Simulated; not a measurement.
# Te2Zr2, a composed functional: a self-consistent calculation at fixed positions

Program: an electronic-structure code (development build), plane waves with its own PAW datasets. The cell is a slab in vacuum. It was generated, and needn't be a real material.

## Input

Lengths are in Å, energies in eV and positions fractional. Keys for the starting density, mixing and convergence are left out.

```yaml
crystal:
  lattice:
    - [3.904522, 0.0, 0.0]
    - [0.096803, -3.778394, 0.0]
    - [0.0, 0.0, 14.187623]
  atoms:
    - { symbol: Te, position: [0.966667, 0.338123, 0.158184] }
    - { symbol: Te, position: [0.96197, 0.842638, 0.386234] }
    - { symbol: Zr, position: [0.498684, 0.824859, 0.077701] }
    - { symbol: Zr, position: [0.46146, 0.333853, 0.310342] }
kpoints:
  mp_grid: { grid: [5, 5, 1], shift: [0.0, 0.0, 0.0] }
magnetization:
  spin_polarized: false
scf:
  occupations: { method: fermi_dirac }
  lower_state_search: "off"
hamiltonian:
  pseudopotentials: { kind: paw }
  xc: { exchange: r2scan, correlation: pbe }
basis:
  ecutwfc: 500
```

## Result

- Free energy: -22379.6097 eV per cell, -5594.9024 eV per atom (its zero depends on the PAW datasets)
- Energy extrapolated to zero smearing: -22379.5585 eV per cell
- Valence electrons: 56
- k-points at the start of the run: 13
- Spin: not polarised

Electrons near each atom are the smooth valence density's integral over a sphere (radii in Å: Te 1.40, Zr 1.40). The spheres may overlap, only waves up to 11 Å⁻¹ are summed, and the values aren't ionic charges.

| Atom | Electrons |
|---|---|
| Te 1 | 14.33 |
| Te 2 | 14.29 |
| Zr 3 | 9.89 |
| Zr 4 | 9.93 |

Long-wave Fourier components of the smooth valence density, as the integral over the cell of the density times exp(-iG·r), in electrons:

| h k l | d, Å | Re | Im |
|---|---|---|---|
| 0 0 1 | 14.188 | 2.61 | -39.3 |
| 0 0 2 | 7.094 | -5.59 | -0.45 |
| 0 0 3 | 4.729 | 3.00 | -17.5 |
| 1 0 0 | 3.903 | 7.42 | 3.24 |
| 0 1 0 | 3.778 | -0.09 | 0.03 |
| 1 0 1 | 3.763 | -4.14 | -6.26 |
| 1 0 -1 | 3.763 | -8.19 | 5.99 |
| 0 1 1 | 3.651 | -8.04 | -1.69 |
| 0 1 -1 | 3.651 | 0.77 | -6.91 |
| 0 0 4 | 3.547 | -19.8 | -2.68 |
| 1 0 2 | 3.420 | -0.98 | 2.63 |
| 1 0 -2 | 3.420 | -2.18 | -1.35 |
| 0 1 2 | 3.335 | -0.75 | 17.7 |
| 0 1 -2 | 3.335 | 14.6 | 6.14 |

This state isn't known to be the ground state.
